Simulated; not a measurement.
# Mo2Cu2N8, LDA: a self-consistent calculation at fixed positions

Program: an electronic-structure code (development build), plane waves with its own PAW datasets. The cell is a known structure type with other elements put in, at an estimated volume. It was generated, and needn't be a real material.

## Input

Lengths are in Å, energies in eV and positions fractional. Keys for the starting density, mixing and convergence are left out.

```yaml
crystal:
  lattice:
    - [4.74112846, 0.0, 0.0]
    - [0.0, 5.78544216, 0.0]
    - [-0.04547986, 0.0, 5.00149427]
  atoms:
    - { symbol: Mo, position: [0.0, 0.185, 0.25], spin: 2.0 }
    - { symbol: Mo, position: [0.0, 0.815, 0.75], spin: 2.0 }
    - { symbol: Cu, position: [0.5, 0.67338, 0.25], spin: 1.0 }
    - { symbol: Cu, position: [0.5, 0.32662, 0.75], spin: 1.0 }
    - { symbol: "N", position: [0.2179, 0.8928, 0.0646], spin: 0.0 }
    - { symbol: "N", position: [0.7821, 0.8928, 0.4354], spin: 0.0 }
    - { symbol: "N", position: [0.7821, 0.1072, 0.9354], spin: 0.0 }
    - { symbol: "N", position: [0.2179, 0.1072, 0.5646], spin: 0.0 }
    - { symbol: "N", position: [0.2551, 0.3772, 0.1021], spin: 0.0 }
    - { symbol: "N", position: [0.7449, 0.3772, 0.3979], spin: 0.0 }
    - { symbol: "N", position: [0.7449, 0.6228, 0.8979], spin: 0.0 }
    - { symbol: "N", position: [0.2551, 0.6228, 0.6021], spin: 0.0 }
kpoints:
  mp_grid: { grid: [4, 3, 4], shift: [0.0, 0.0, 0.0] }
magnetization:
  spin_polarized: true
scf:
  occupations: { method: fermi_dirac, width: 0.0896 }
hamiltonian:
  pseudopotentials: { kind: paw }
  xc: lda
basis:
  ecutwfc: 420
```

## Result

- Free energy: -25774.1808 eV per cell, -2147.8484 eV per atom (its zero depends on the PAW datasets)
- Energy extrapolated to zero smearing: -25774.0551 eV per cell
- Valence electrons: 106
- k-points at the start of the run: 20
- Spin: collinear, with every site's spin moment under 0.01 μB

Electrons near each atom are the smooth valence density's integral over a sphere (radii in Å: Mo 1.40, Cu 1.40, N 1.02). The spheres may overlap, only waves up to 11 Å⁻¹ are summed, and the values aren't ionic charges.

| Atom | Electrons |
|---|---|
| Mo 1 | 13.99 |
| Mo 2 | 13.99 |
| Cu 3 | 18.68 |
| Cu 4 | 18.68 |
| N 5 | 4.69 |
| N 6 | 4.69 |
| N 7 | 4.69 |
| N 8 | 4.69 |
| N 9 | 4.73 |
| N 10 | 4.73 |
| N 11 | 4.73 |
| N 12 | 4.73 |

Long-wave Fourier components of the smooth valence density, as its integral over the cell times exp(-iG·r), in electrons:

| h k l | d, Å | Re | Im |
|---|---|---|---|
| 0 1 0 | 5.785 | -5.76 | 0.00 |
| 1 0 0 | 4.741 | -9.40 | 0.00 |
| 0 1 1 | 3.784 | 8.20 | 0.00 |
| 0 1 -1 | 3.784 | -8.20 | 0.00 |
| 1 1 0 | 3.667 | 24.2 | 0.00 |
| 1 -1 0 | 3.667 | 24.2 | 0.00 |
| 1 1 -1 | 2.967 | 38.4 | 0.00 |
| 1 -1 -1 | 2.967 | -38.4 | 0.00 |
| 1 1 1 | 2.947 | -38.2 | 0.00 |
| 1 -1 1 | 2.947 | 38.2 | 0.00 |
| 0 2 0 | 2.893 | -23.1 | 0.00 |
| 0 2 1 | 2.504 | -19.7 | 0.00 |
| 0 2 -1 | 2.504 | 19.7 | 0.00 |
| 0 0 2 | 2.501 | -27.9 | 0.00 |

This state isn't known to be the ground state.
